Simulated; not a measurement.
# CdCl3, PBE: a self-consistent calculation at fixed positions

Program: an electronic-structure code (development build), plane waves with its own PAW datasets. The system is an isolated atom, molecule or cluster in a periodic box.

## Input

Lengths are in Å, energies in eV and positions fractional. Keys for the starting density, mixing and convergence are left out.

```yaml
crystal:
  lattice:
    - [11.415448, 0.0, 0.0]
    - [0.0, 9.638662, 0.0]
    - [0.0, 0.0, 10.795393]
  atoms:
    - { symbol: Cd, position: [0.480330662, 0.47032611, 0.516216797] }
    - { symbol: Cl, position: [0.327056972, 0.39384496, 0.654157863] }
    - { symbol: Cl, position: [0.432553758, 0.612653489, 0.345842137] }
    - { symbol: Cl, position: [0.672943028, 0.387346511, 0.543609113] }
kpoints:
  mp_grid: { grid: [1, 1, 1], shift: [0.0, 0.0, 0.0] }
magnetization:
  spin_polarized: false
scf:
  occupations: { method: fermi_dirac }
  lower_state_search: "off"
hamiltonian:
  pseudopotentials: { kind: paw }
  xc: pbe
total_charge: 1
basis:
  ecutwfc: 420
```

## Result

- Free energy: -11486.3876 eV per cell, -2871.5969 eV per atom (its zero depends on the PAW datasets)
- Energy extrapolated to zero smearing: -11486.1463 eV per cell
- Valence electrons: 40
- k-points at the start of the run: 1
- Spin: not polarised

Electrons near each atom are the smooth valence density's integral over a sphere (radii in Å: Cd 1.40, Cl 1.28). The spheres may overlap, only waves up to 11 Å⁻¹ are summed, and the values aren't ionic charges.

| Atom | Electrons |
|---|---|
| Cd 1 | 18.70 |
| Cl 2 | 5.93 |
| Cl 3 | 5.96 |
| Cl 4 | 5.96 |

Long-wave Fourier components of the smooth valence density, as its integral over the cell times exp(-iG·r), in electrons:

| h k l | d, Å | Re | Im |
|---|---|---|---|
| 1 0 0 | 11.415 | -30.8 | -5.00 |
| 0 0 1 | 10.795 | -32.3 | 3.65 |
| 0 1 0 | 9.639 | -33.1 | -7.42 |
| 1 0 1 | 7.843 | 26.8 | 1.17 |
| 1 0 -1 | 7.843 | 24.5 | 1.91 |
| 1 1 0 | 7.365 | 27.7 | 7.62 |
| 1 -1 0 | 7.365 | 25.0 | 0.87 |
| 0 1 1 | 7.190 | 35.2 | 3.85 |
| 0 1 -1 | 7.190 | 19.7 | 10.2 |
| 1 1 1 | 6.084 | -30.4 | -7.87 |
| 1 1 -1 | 6.084 | -18.4 | -3.36 |
| 1 -1 1 | 6.084 | -16.6 | 5.96 |
| 1 -1 -1 | 6.084 | -24.7 | -1.51 |
| 2 0 0 | 5.708 | 14.2 | 8.44 |

This state isn't known to be the ground state.
